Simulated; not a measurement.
# Al6Ni4Ho2, PBE: a self-consistent calculation at fixed positions

Program: an electronic-structure code (development build), plane waves with its own PAW datasets. The cell is a known structure type with other elements put in, then strained and with its atoms displaced. It was generated, and needn't be a real material.

## Input

Lengths are in Å, energies in eV and positions fractional. Keys for the starting density, mixing and convergence are left out.

```yaml
crystal:
  lattice:
    - [5.115774, 3.92295, -0.052755]
    - [5.089089, -3.888297, -0.027537]
    - [0.040548, 0.016538, -5.006271]
  atoms:
    - { symbol: Al, position: [0.464964, 0.934532, 0.752318] }
    - { symbol: Al, position: [0.528249, 0.067691, 0.250696] }
    - { symbol: Al, position: [0.926321, 0.472599, 0.254834] }
    - { symbol: Al, position: [0.080699, 0.515397, 0.770786] }
    - { symbol: Ni, position: [0.179866, 0.208721, 0.987939] }
    - { symbol: Ni, position: [0.8018, 0.785951, 0.509041] }
    - { symbol: Ni, position: [0.795505, 0.785428, 0.010352] }
    - { symbol: Ni, position: [0.198704, 0.209926, 0.485242] }
    - { symbol: Al, position: [0.057933, 0.926985, 0.742263] }
    - { symbol: Al, position: [0.934575, 0.064253, 0.248561] }
    - { symbol: Ho, position: [0.65923, 0.343047, 0.768879] }
    - { symbol: Ho, position: [0.330785, 0.642421, 0.248926] }
kpoints:
  mp_grid: { grid: [3, 3, 4], shift: [0.0, 0.5, 0.5] }
magnetization:
  spin_polarized: false
scf:
  occupations: { method: fermi_dirac }
  lower_state_search: "off"
hamiltonian:
  pseudopotentials: { kind: paw }
  xc: pbe
basis:
  ecutwfc: 420
```

## Result

- Free energy: -49224.4653 eV per cell, -4102.0388 eV per atom (its zero depends on the PAW datasets)
- Energy extrapolated to zero smearing: -49223.7112 eV per cell
- Valence electrons: 132
- k-points at the start of the run: 18
- Spin: not polarised

Electrons near each atom are the smooth valence density's integral over a sphere (radii in Å: Al 1.40, Ni 1.38, Ho 1.40). The spheres may overlap, only waves up to 11 Å⁻¹ are summed, and the values aren't ionic charges.

| Atom | Electrons |
|---|---|
| Al 1 | 2.35 |
| Al 2 | 2.36 |
| Al 3 | 2.54 |
| Al 4 | 2.57 |
| Ni 5 | 18.05 |
| Ni 6 | 17.95 |
| Ni 7 | 17.96 |
| Ni 8 | 17.98 |
| Al 9 | 2.45 |
| Al 10 | 2.47 |
| Ho 11 | 18.90 |
| Ho 12 | 18.91 |

Long-wave Fourier components of the smooth valence density, as its integral over the cell times exp(-iG·r), in electrons:

| h k l | d, Å | Re | Im |
|---|---|---|---|
| 1 0 0 | 6.223 | 7.09 | 0.23 |
| 0 1 0 | 6.182 | -2.38 | -0.83 |
| 1 1 0 | 5.102 | -21.5 | -0.07 |
| 0 0 1 | 5.006 | 2.34 | -0.55 |
| 1 0 1 | 3.929 | -24.7 | 1.49 |
| 1 -1 0 | 3.905 | 45.0 | 1.59 |
| 0 1 1 | 3.899 | 21.8 | -0.35 |
| 0 1 -1 | 3.882 | -24.2 | -2.59 |
| 1 0 -1 | 3.872 | 24.8 | 2.98 |
| 1 1 1 | 3.602 | 5.22 | -1.47 |
| 1 1 -1 | 3.545 | -0.14 | -2.51 |
| 2 1 0 | 3.126 | -54.6 | -5.34 |
| 2 0 0 | 3.111 | -53.2 | -3.92 |
| 1 2 0 | 3.111 | -57.3 | -4.95 |

This state isn't known to be the ground state.
